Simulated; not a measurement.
# F2Se2Ho2, a composed functional: a self-consistent calculation at fixed positions

Program: an electronic-structure code (development build), plane waves with its own PAW datasets. The cell is a known structure type with other elements put in, at an estimated volume. It was generated, and needn't be a real material.

## Input

Lengths are in Å, energies in eV and positions fractional. Keys for the starting density, mixing and convergence are left out.

```yaml
crystal:
  lattice:
    - [3.86365889, 0.0, 0.0]
    - [0.0, 3.86365889, 0.0]
    - [0.0, 0.0, 6.86015602]
  atoms:
    - { symbol: F, position: [0.75, 0.25, 0.0] }
    - { symbol: F, position: [0.25, 0.75, 0.0] }
    - { symbol: Se, position: [0.25, 0.25, 0.6487] }
    - { symbol: Se, position: [0.75, 0.75, 0.3513] }
    - { symbol: Ho, position: [0.25, 0.25, 0.2296] }
    - { symbol: Ho, position: [0.75, 0.75, 0.7704] }
kpoints:
  mp_grid: { grid: [5, 5, 3], shift: [0.5, 0.5, 0.0] }
magnetization:
  spin_polarized: false
scf:
  occupations: { method: fermi_dirac }
  lower_state_search: "off"
hamiltonian:
  pseudopotentials: { kind: paw }
  xc: { exchange: { pbe: 0.63, slater: 0.37 }, correlation: pbe }
basis:
  ecutwfc: 420
```

## Result

- Free energy: -34869.6964 eV per cell, -5811.6161 eV per atom (its zero depends on the PAW datasets)
- Energy extrapolated to zero smearing: -34869.0104 eV per cell
- Valence electrons: 88
- k-points at the start of the run: 12
- Spin: not polarised

Electrons near each atom are the smooth valence density's integral over a sphere (radii in Å: F 0.96, Se 1.40, Ho 1.40). The spheres may overlap, only waves up to 11 Å⁻¹ are summed, and the values aren't ionic charges.

| Atom | Electrons |
|---|---|
| F 1 | 6.69 |
| F 2 | 6.69 |
| Se 3 | 15.13 |
| Se 4 | 15.13 |
| Ho 5 | 18.88 |
| Ho 6 | 18.88 |

Long-wave Fourier components of the smooth valence density, as the integral over the cell of the density times exp(-iG·r), in electrons:

| h k l | d, Å | Re | Im |
|---|---|---|---|
| 0 0 1 | 6.860 | 0.65 | 0.00 |
| 0 0 2 | 3.430 | -23.8 | 0.00 |
| 0 1 1 | 3.366 | -10.0 | 0.00 |
| 0 1 -1 | 3.366 | 10.0 | 0.00 |
| 1 0 1 | 3.366 | -10.0 | 0.00 |
| 1 0 -1 | 3.366 | 10.0 | 0.00 |
| 1 1 0 | 2.732 | -35.3 | 0.00 |
| 1 -1 0 | 2.732 | 35.3 | 0.00 |
| 0 1 2 | 2.565 | -24.7 | 0.00 |
| 0 1 -2 | 2.565 | 24.7 | 0.00 |
| 1 0 2 | 2.565 | -24.7 | 0.00 |
| 1 0 -2 | 2.565 | 24.7 | 0.00 |
| 1 1 1 | 2.538 | 18.3 | 0.00 |
| 1 1 -1 | 2.538 | 18.3 | 0.00 |

This state isn't known to be the ground state. Spin polarisation was switched off, and a magnetic state may lie much lower.
